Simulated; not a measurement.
# V4Ge4Er3, a composed functional: a self-consistent calculation at fixed positions

Program: an electronic-structure code (development build), plane waves with its own PAW datasets. The cell is a known structure type with other elements put in, at an estimated volume. It was generated, and needn't be a real material.

## Input

Lengths are in Å, energies in eV and positions fractional. Keys for the starting density, mixing and convergence are left out.

```yaml
crystal:
  lattice:
    - [0.0, 0.0, 4.14267946]
    - [0.0, -6.58953775, 0.0]
    - [6.87836031, 3.29476838, -2.07133973]
  atoms:
    - { symbol: V, position: [0.3282, 0.1402, 0.6564] }
    - { symbol: V, position: [0.6718, 0.8598, 0.3436] }
    - { symbol: V, position: [0.3282, 0.5162, 0.6564] }
    - { symbol: V, position: [0.6718, 0.4838, 0.3436] }
    - { symbol: Ge, position: [0.5, 0.809, 0.0] }
    - { symbol: Ge, position: [0.5, 0.191, 0.0] }
    - { symbol: Ge, position: [0.212, 0.712, 0.424] }
    - { symbol: Ge, position: [0.788, 0.288, 0.576] }
    - { symbol: Er, position: [0.0, 0.5, 0.0] }
    - { symbol: Er, position: [0.133, 0.133, 0.266] }
    - { symbol: Er, position: [0.867, 0.867, 0.734] }
kpoints:
  mp_grid: { grid: [5, 3, 3], shift: [0.0, 0.0, 0.0] }
magnetization:
  spin_polarized: false
scf:
  occupations: { method: fermi_dirac }
  lower_state_search: "off"
hamiltonian:
  pseudopotentials: { kind: paw }
  xc:
    exchange: { pbe: { weight: 1.0, kappa: 1.177, mu: 0.2684 } }
    correlation: pbesol
basis:
  ecutwfc: 420
```

## Result

- Free energy: -65572.3647 eV per cell, -5961.1241 eV per atom (its zero depends on the PAW datasets)
- Energy extrapolated to zero smearing: -65571.5687 eV per cell
- Valence electrons: 174
- k-points at the start of the run: 16
- Spin: not polarised

Electrons near each atom are the smooth valence density's integral over a sphere (radii in Å: V 1.40, Ge 1.40, Er 1.40). The spheres may overlap, only waves up to 11 Å⁻¹ are summed, and the values aren't ionic charges.

| Atom | Electrons |
|---|---|
| V 1 | 12.45 |
| V 2 | 12.45 |
| V 3 | 12.45 |
| V 4 | 12.45 |
| Ge 5 | 13.35 |
| Ge 6 | 13.35 |
| Ge 7 | 13.53 |
| Ge 8 | 13.53 |
| Er 9 | 20.10 |
| Er 10 | 20.26 |
| Er 11 | 20.26 |

Long-wave Fourier components of the smooth valence density, as its integral over the cell times exp(-iG·r), in electrons:

| h k l | d, Å | Re | Im |
|---|---|---|---|
| 0 0 1 | 6.878 | -7.34 | 0.00 |
| 0 1 0 | 5.943 | 1.50 | 0.00 |
| 0 1 -1 | 5.943 | 1.50 | 0.00 |
| 1 0 0 | 3.967 | 3.88 | 0.00 |
| 1 0 -1 | 3.967 | 3.88 | 0.00 |
| 0 1 1 | 3.764 | -6.32 | 0.00 |
| 0 1 -2 | 3.764 | -6.32 | 0.00 |
| 1 1 -1 | 3.507 | 1.43 | 0.00 |
| 1 -1 0 | 3.507 | 1.43 | 0.00 |
| 0 0 2 | 3.439 | 3.72 | 0.00 |
| 0 2 -1 | 3.295 | 26.4 | 0.00 |
| 1 1 0 | 3.124 | -14.8 | 0.00 |
| 1 1 -2 | 3.124 | -14.8 | 0.00 |
| 1 -1 1 | 3.124 | -14.8 | 0.00 |

This state isn't known to be the ground state.
